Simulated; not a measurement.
# N4Be4Ca2, PBE: a self-consistent calculation at fixed positions

Program: an electronic-structure code (development build), plane waves with its own PAW datasets. The cell is strained, with displaced atoms. It was generated, and needn't be a real material.

## Input

Lengths are in Å, energies in eV and positions fractional. Keys for the starting density, mixing and convergence are left out.

```yaml
crystal:
  lattice:
    - [-2.812802, 2.62362, 3.558895]
    - [2.714726, -2.791124, 3.61502]
    - [2.893518, 2.871839, -3.694304]
  atoms:
    - { symbol: "N", position: [0.324781, 0.845517, 0.175812] }
    - { symbol: "N", position: [0.845068, 0.7082, 0.538895] }
    - { symbol: "N", position: [0.668788, 0.156552, 0.829706] }
    - { symbol: "N", position: [0.176416, 0.323597, 0.480285] }
    - { symbol: Be, position: [0.875288, 0.380284, 0.265169] }
    - { symbol: Be, position: [0.382604, 0.122548, 0.489612] }
    - { symbol: Be, position: [0.14336, 0.60905, 0.754809] }
    - { symbol: Be, position: [0.611719, 0.869364, 0.496416] }
    - { symbol: Ca, position: [0.254945, 0.275992, 0.005243] }
    - { symbol: Ca, position: [0.747656, 0.742349, 0.985554] }
kpoints:
  mp_grid: { grid: [4, 4, 5], shift: [0.0, 0.0, 0.0] }
magnetization:
  spin_polarized: false
scf:
  occupations: { method: fermi_dirac }
  lower_state_search: "off"
hamiltonian:
  pseudopotentials: { kind: paw }
  xc: pbe
basis:
  ecutwfc: 420
```

## Result

- Free energy: -5550.4461 eV per cell, -555.0446 eV per atom (its zero depends on the PAW datasets)
- Energy extrapolated to zero smearing: -5550.4461 eV per cell
- Valence electrons: 48
- k-points at the start of the run: 42
- Spin: not polarised

Electrons near each atom are the smooth valence density's integral over a sphere (radii in Å: N 1.02, Be 1.31, Ca 1.40). The spheres may overlap, only waves up to 11 Å⁻¹ are summed, and the values aren't ionic charges.

| Atom | Electrons |
|---|---|
| N 1 | 5.11 |
| N 2 | 5.01 |
| N 3 | 5.02 |
| N 4 | 5.09 |
| Be 5 | 3.41 |
| Be 6 | 4.44 |
| Be 7 | 3.43 |
| Be 8 | 4.42 |
| Ca 9 | 8.51 |
| Ca 10 | 8.51 |

Long-wave Fourier components of the smooth valence density, as the integral over the cell of the density times exp(-iG·r), in electrons:

| h k l | d, Å | Re | Im |
|---|---|---|---|
| 1 0 -1 | 4.473 | 2.58 | 0.15 |
| 0 1 -1 | 4.461 | -0.28 | -0.04 |
| 0 1 0 | 4.359 | 0.21 | 0.38 |
| 1 0 0 | 4.261 | -0.24 | -0.48 |
| 0 0 1 | 3.978 | 7.41 | 0.76 |
| 1 -1 0 | 3.868 | 8.56 | 0.77 |
| 1 1 -1 | 3.583 | 6.68 | 0.67 |
| 1 -1 -1 | 2.803 | 3.18 | -0.41 |
| 1 -1 1 | 2.745 | 3.63 | 0.88 |
| 1 1 -2 | 2.736 | -14.7 | 1.79 |
| 0 2 -1 | 2.648 | -13.1 | 0.75 |
| 2 0 -1 | 2.609 | -13.0 | -0.12 |
| 1 1 0 | 2.594 | -13.7 | 1.63 |
| 1 0 -2 | 2.416 | 6.76 | 0.30 |

This state isn't known to be the ground state.
